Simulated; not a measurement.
# Pt4Sr2Hg8, r2SCAN: a self-consistent calculation at fixed positions

Program: an electronic-structure code (development build), plane waves with its own PAW datasets. The cell is a known structure type with other elements put in, at an estimated volume. It was generated, and needn't be a real material.

## Input

Lengths are in Å, energies in eV and positions fractional. Keys for the starting density, mixing and convergence are left out.

```yaml
crystal:
  lattice:
    - [8.407816, 0.0, 0.0]
    - [0.0, 8.407816, 0.0]
    - [0.0, 0.0, 4.481544]
  atoms:
    - { symbol: Pt, position: [0.27762, 0.27762, 0.0] }
    - { symbol: Pt, position: [0.22238, 0.77762, 0.5] }
    - { symbol: Pt, position: [0.72238, 0.72238, 0.0] }
    - { symbol: Pt, position: [0.77762, 0.22238, 0.5] }
    - { symbol: Sr, position: [0.0, 0.0, 0.0] }
    - { symbol: Sr, position: [0.5, 0.5, 0.5] }
    - { symbol: Hg, position: [0.84349, 0.4097, 0.0] }
    - { symbol: Hg, position: [0.0903, 0.34349, 0.5] }
    - { symbol: Hg, position: [0.15651, 0.5903, 0.0] }
    - { symbol: Hg, position: [0.9097, 0.65651, 0.5] }
    - { symbol: Hg, position: [0.34349, 0.0903, 0.5] }
    - { symbol: Hg, position: [0.5903, 0.15651, 0.0] }
    - { symbol: Hg, position: [0.65651, 0.9097, 0.5] }
    - { symbol: Hg, position: [0.4097, 0.84349, 0.0] }
kpoints:
  mp_grid: { grid: [2, 2, 4], shift: [0.0, 0.0, 0.5] }
magnetization:
  spin_polarized: false
scf:
  occupations: { method: fermi_dirac }
  lower_state_search: "off"
hamiltonian:
  pseudopotentials: { kind: paw }
  xc: r2scan
basis:
  ecutwfc: 500
```

## Result

- Free energy: -167884.7214 eV per cell, -11991.7658 eV per atom (its zero depends on the PAW datasets)
- Energy extrapolated to zero smearing: -167884.6395 eV per cell
- Valence electrons: 252
- k-points at the start of the run: 6
- Spin: not polarised

Electrons near each atom are the smooth valence density's integral over a sphere (radii in Å: Pt 1.40, Sr 1.40, Hg 1.40). The spheres may overlap, only waves up to 11 Å⁻¹ are summed, and the values aren't ionic charges.

| Atom | Electrons |
|---|---|
| Pt 1 | 16.99 |
| Pt 2 | 16.99 |
| Pt 3 | 16.99 |
| Pt 4 | 16.99 |
| Sr 5 | 7.96 |
| Sr 6 | 7.96 |
| Hg 7 | 18.66 |
| Hg 8 | 18.66 |
| Hg 9 | 18.66 |
| Hg 10 | 18.66 |
| Hg 11 | 18.66 |
| Hg 12 | 18.66 |
| Hg 13 | 18.66 |
| Hg 14 | 18.66 |

Long-wave Fourier components of the smooth valence density, as its integral over the cell times exp(-iG·r), in electrons:

| h k l | d, Å | Re | Im |
|---|---|---|---|
| 1 1 0 | 5.945 | -48.1 | 0.00 |
| 1 -1 0 | 5.945 | -48.1 | 0.00 |
| 0 2 0 | 4.204 | -37.4 | 0.00 |
| 2 0 0 | 4.204 | -37.4 | 0.00 |
| 0 1 1 | 3.955 | -14.6 | 0.00 |
| 0 1 -1 | 3.955 | -14.6 | 0.00 |
| 1 0 1 | 3.955 | -14.6 | 0.00 |
| 1 0 -1 | 3.955 | -14.6 | 0.00 |
| 1 2 0 | 3.760 | 2.37 | 0.00 |
| 1 -2 0 | 3.760 | -2.37 | 0.00 |
| 2 1 0 | 3.760 | 2.37 | 0.00 |
| 2 -1 0 | 3.760 | -2.37 | 0.00 |
| 1 1 1 | 3.579 | 2.00 | 0.00 |
| 1 1 -1 | 3.579 | 2.00 | 0.00 |

This state isn't known to be the ground state.
